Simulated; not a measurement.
# O8Mg2Na4Si2, LDA: a self-consistent calculation at fixed positions

Program: an electronic-structure code (development build), plane waves with its own PAW datasets. The cell is strained, with displaced atoms. It was generated, and needn't be a real material.

## Input

Lengths are in Å, energies in eV and positions fractional. Keys for the starting density, mixing and convergence are left out.

```yaml
crystal:
  lattice:
    - [6.924998, 0.028604, -0.096616]
    - [0.022361, 5.364396, -0.054784]
    - [-0.06973, -0.052535, 5.067321]
  atoms:
    - { symbol: O, position: [0.713216, 0.593915, 0.440418] }
    - { symbol: O, position: [0.213141, 0.402238, 0.924167] }
    - { symbol: O, position: [0.278759, 0.720086, 0.317613] }
    - { symbol: O, position: [0.776923, 0.27803, 0.813817] }
    - { symbol: Mg, position: [0.000437, 0.19174, 0.995872] }
    - { symbol: Mg, position: [0.506204, 0.803182, 0.484709] }
    - { symbol: O, position: [0.944721, 0.206434, 0.356195] }
    - { symbol: O, position: [0.436304, 0.783985, 0.851355] }
    - { symbol: O, position: [0.560453, 0.151753, 0.421819] }
    - { symbol: O, position: [0.050865, 0.836626, 0.930937] }
    - { symbol: Na, position: [0.486638, 0.178862, 0.994124] }
    - { symbol: Na, position: [0.997076, 0.810137, 0.497578] }
    - { symbol: Na, position: [0.750063, 0.663278, 0.98812] }
    - { symbol: Na, position: [0.255809, 0.341113, 0.479478] }
    - { symbol: Si, position: [0.250968, 0.680927, 0.003826] }
    - { symbol: Si, position: [0.750627, 0.306266, 0.510977] }
kpoints:
  mp_grid: { grid: [3, 4, 4], shift: [0.5, 0.5, 0.0] }
magnetization:
  spin_polarized: false
scf:
  occupations: { method: fermi_dirac, width: 0.0204 }
  lower_state_search: "off"
hamiltonian:
  pseudopotentials: { kind: paw }
  xc: lda
basis:
  ecutwfc: 420
```

## Result

- Free energy: -15348.8072 eV per cell, -959.3005 eV per atom (its zero depends on the PAW datasets)
- Energy extrapolated to zero smearing: -15348.8072 eV per cell
- Valence electrons: 112
- k-points at the start of the run: 24
- Spin: not polarised

Electrons near each atom are the smooth valence density's integral over a sphere (radii in Å: O 0.95, Mg 1.40, Na 1.40, Si 1.40). The spheres may overlap, only waves up to 11 Å⁻¹ are summed, and the values aren't ionic charges.

| Atom | Electrons |
|---|---|
| O 1 | 5.88 |
| O 2 | 5.90 |
| O 3 | 5.90 |
| O 4 | 5.93 |
| Mg 5 | 10.38 |
| Mg 6 | 10.51 |
| O 7 | 5.83 |
| O 8 | 5.84 |
| O 9 | 5.85 |
| O 10 | 5.82 |
| Na 11 | 8.57 |
| Na 12 | 8.58 |
| Na 13 | 8.49 |
| Na 14 | 8.51 |
| Si 15 | 7.73 |
| Si 16 | 7.81 |

Long-wave Fourier components of the smooth valence density, as the integral over the cell of the density times exp(-iG·r), in electrons:

| h k l | d, Å | Re | Im |
|---|---|---|---|
| 1 0 0 | 6.923 | -0.08 | -0.15 |
| 0 1 0 | 5.363 | -0.46 | 0.57 |
| 0 0 1 | 5.065 | -0.29 | -0.35 |
| 1 1 0 | 4.256 | 1.21 | -5.22 |
| 1 -1 0 | 4.224 | -1.08 | 6.19 |
| 1 0 -1 | 4.143 | 9.53 | -0.64 |
| 1 0 1 | 4.035 | 4.99 | -0.71 |
| 0 1 -1 | 3.721 | 0.56 | -7.67 |
| 0 1 1 | 3.646 | 0.64 | -9.14 |
| 2 0 0 | 3.461 | 9.04 | 0.71 |
| 1 1 -1 | 3.313 | 0.05 | -2.23 |
| 1 -1 -1 | 3.245 | -0.07 | -2.07 |
| 1 -1 1 | 3.243 | 2.23 | -3.35 |
| 1 1 1 | 3.207 | 0.60 | -2.67 |

This state isn't known to be the ground state.
